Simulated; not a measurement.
# LiPtSi2, PBE: a self-consistent calculation at fixed positions

Program: an electronic-structure code (development build), plane waves with its own PAW datasets. The cell is a known structure type with other elements put in, then strained and with its atoms displaced. It was generated, and needn't be a real material.

## Input

Lengths are in Å, energies in eV and positions fractional. Keys for the starting density, mixing and convergence are left out.

```yaml
crystal:
  lattice:
    - [-0.033339, 2.873032, 2.878303]
    - [2.862123, -0.029791, 2.874755]
    - [2.852563, 2.859924, -0.02023]
  atoms:
    - { symbol: Li, position: [0.994451, 0.999089, 0.010879] }
    - { symbol: Pt, position: [0.504265, 0.510841, 0.501656] }
    - { symbol: Si, position: [0.247561, 0.247582, 0.231163] }
    - { symbol: Si, position: [0.754548, 0.728697, 0.764249] }
kpoints:
  mp_grid: { grid: [5, 5, 5], shift: [0.0, 0.5, 0.5] }
magnetization:
  spin_polarized: false
scf:
  occupations: { method: fermi_dirac }
  lower_state_search: "off"
hamiltonian:
  pseudopotentials: { kind: paw }
  xc: pbe
basis:
  ecutwfc: 420
```

## Result

- Free energy: -13999.8331 eV per cell, -3499.9583 eV per atom (its zero depends on the PAW datasets)
- Energy extrapolated to zero smearing: -13999.8109 eV per cell
- Valence electrons: 29
- k-points at the start of the run: 63
- Spin: not polarised

Electrons near each atom are the smooth valence density's integral over a sphere (radii in Å: Li 1.40, Pt 1.40, Si 1.40). The spheres may overlap, only waves up to 11 Å⁻¹ are summed, and the values aren't ionic charges.

| Atom | Electrons |
|---|---|
| Li 1 | 3.56 |
| Pt 2 | 17.53 |
| Si 3 | 3.81 |
| Si 4 | 3.81 |

Long-wave Fourier components of the smooth valence density, as its integral over the cell times exp(-iG·r), in electrons:

| h k l | d, Å | Re | Im |
|---|---|---|---|
| 1 0 0 | 3.345 | -9.82 | 0.39 |
| 0 1 0 | 3.340 | -10.0 | 0.81 |
| 0 0 1 | 3.325 | -9.55 | -0.01 |
| 1 1 1 | 3.294 | -9.90 | 1.17 |
| 1 1 0 | 2.886 | 10.3 | -1.05 |
| 1 0 1 | 2.881 | 10.3 | -0.47 |
| 0 1 1 | 2.874 | 10.3 | -1.12 |
| 1 -1 0 | 2.050 | 8.20 | 0.31 |
| 0 1 -1 | 2.045 | 8.15 | -0.27 |
| 1 0 -1 | 2.045 | 8.16 | 0.05 |
| 2 1 1 | 2.033 | 8.00 | -0.85 |
| 1 2 1 | 2.028 | 7.90 | -1.15 |
| 1 1 2 | 2.020 | 7.89 | -0.89 |
| 1 -1 1 | 1.746 | -3.42 | -0.18 |

This state isn't known to be the ground state.
